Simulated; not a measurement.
# Rh3Ho3In3, PBE +U: a self-consistent calculation at fixed positions

Program: an electronic-structure code (development build), plane waves with its own PAW datasets. The cell is strained, with displaced atoms. It was generated, and needn't be a real material.

## Input

Lengths are in Å, energies in eV and positions fractional. Keys for the starting density, mixing and convergence are left out.

```yaml
crystal:
  lattice:
    - [7.389347, 0.359276, 0.027497]
    - [-3.383531, 6.43066, 0.113535]
    - [0.014194, 0.07587, 3.838462]
  atoms:
    - { symbol: Rh, position: [0.31605, 0.630513, 0.036546], spin: 1.0 }
    - { symbol: Rh, position: [0.676784, 0.339854, 0.927827], spin: -1.0 }
    - { symbol: Ho, position: [0.438217, 0.026582, 0.482299], spin: 4.0 }
    - { symbol: Ho, position: [0.577201, 0.610551, 0.50645], spin: -4.0 }
    - { symbol: Ho, position: [0.980587, 0.353509, 0.504632], spin: 4.0 }
    - { symbol: In, position: [0.727089, 0.995382, 0.012953] }
    - { symbol: In, position: [0.268168, 0.242546, 0.998261] }
    - { symbol: In, position: [0.99665, 0.725101, 0.050446] }
    - { symbol: Rh, position: [0.99856, 0.997433, 0.503213], spin: -1.0 }
kpoints:
  mp_grid: { grid: [3, 3, 5], shift: [0.0, 0.0, 0.5] }
magnetization:
  spin_polarized: true
scf:
  occupations: { method: fermi_dirac }
hamiltonian:
  pseudopotentials: { kind: paw }
  xc: pbe
  hubbard:
    projectors: all-electron-ortho-atomic
    sites: [{ species: Rh, l: d, u_eff: 1.57 }]
basis:
  ecutwfc: 420
```

## Result

- Free energy: -69962.0745 eV per cell, -7773.5638 eV per atom (its zero depends on the PAW datasets)
- Energy extrapolated to zero smearing: -69961.8956 eV per cell
- Valence electrons: 153
- k-points at the start of the run: 23
- Spin: collinear
- Total spin moment of the cell: about 3.6 μB

Electrons near each atom are the smooth valence density's integral over a sphere (radii in Å: Rh 1.40, Ho 1.40, In 1.40). The spheres may overlap, only waves up to 11 Å⁻¹ are summed, and the values aren't ionic charges. The spin moments are the program's own, from other spheres that don't overlap.

| Atom | Electrons | Spin moment, μB |
|---|---|---|
| Rh 1 | 16.35 | -0.02 |
| Rh 2 | 16.41 | 0.01 |
| Ho 3 | 18.95 | 3.62 |
| Ho 4 | 18.96 | -3.64 |
| Ho 5 | 19.00 | 3.66 |
| In 6 | 11.73 | 0.00 |
| In 7 | 11.67 | 0.00 |
| In 8 | 11.56 | 0.00 |
| Rh 9 | 16.43 | 0.01 |

Long-wave Fourier components of the smooth valence density, as its integral over the cell times exp(-iG·r), in electrons:

| h k l | d, Å | Re | Im |
|---|---|---|---|
| 1 0 0 | 6.705 | -4.55 | 3.98 |
| 0 1 0 | 6.584 | -0.46 | -7.36 |
| 1 -1 0 | 6.181 | -0.97 | 6.49 |
| 1 1 0 | 3.939 | 8.32 | -9.62 |
| 0 0 1 | 3.836 | -8.68 | -1.18 |
| 2 -1 0 | 3.682 | 7.84 | 5.26 |
| 1 -2 0 | 3.622 | 6.12 | -21.3 |
| 0 1 1 | 3.372 | -3.47 | 0.37 |
| 1 0 1 | 3.365 | -10.9 | -6.18 |
| 2 0 0 | 3.353 | 21.6 | 1.09 |
| 1 0 -1 | 3.296 | 3.56 | -1.97 |
| 0 2 0 | 3.292 | 10.4 | -8.58 |
| 1 -1 -1 | 3.280 | -11.0 | -5.84 |
| 0 1 -1 | 3.260 | -20.4 | 6.79 |

This state isn't known to be the ground state. An open f shell has many self-consistent states, and a run often ends in a higher one.
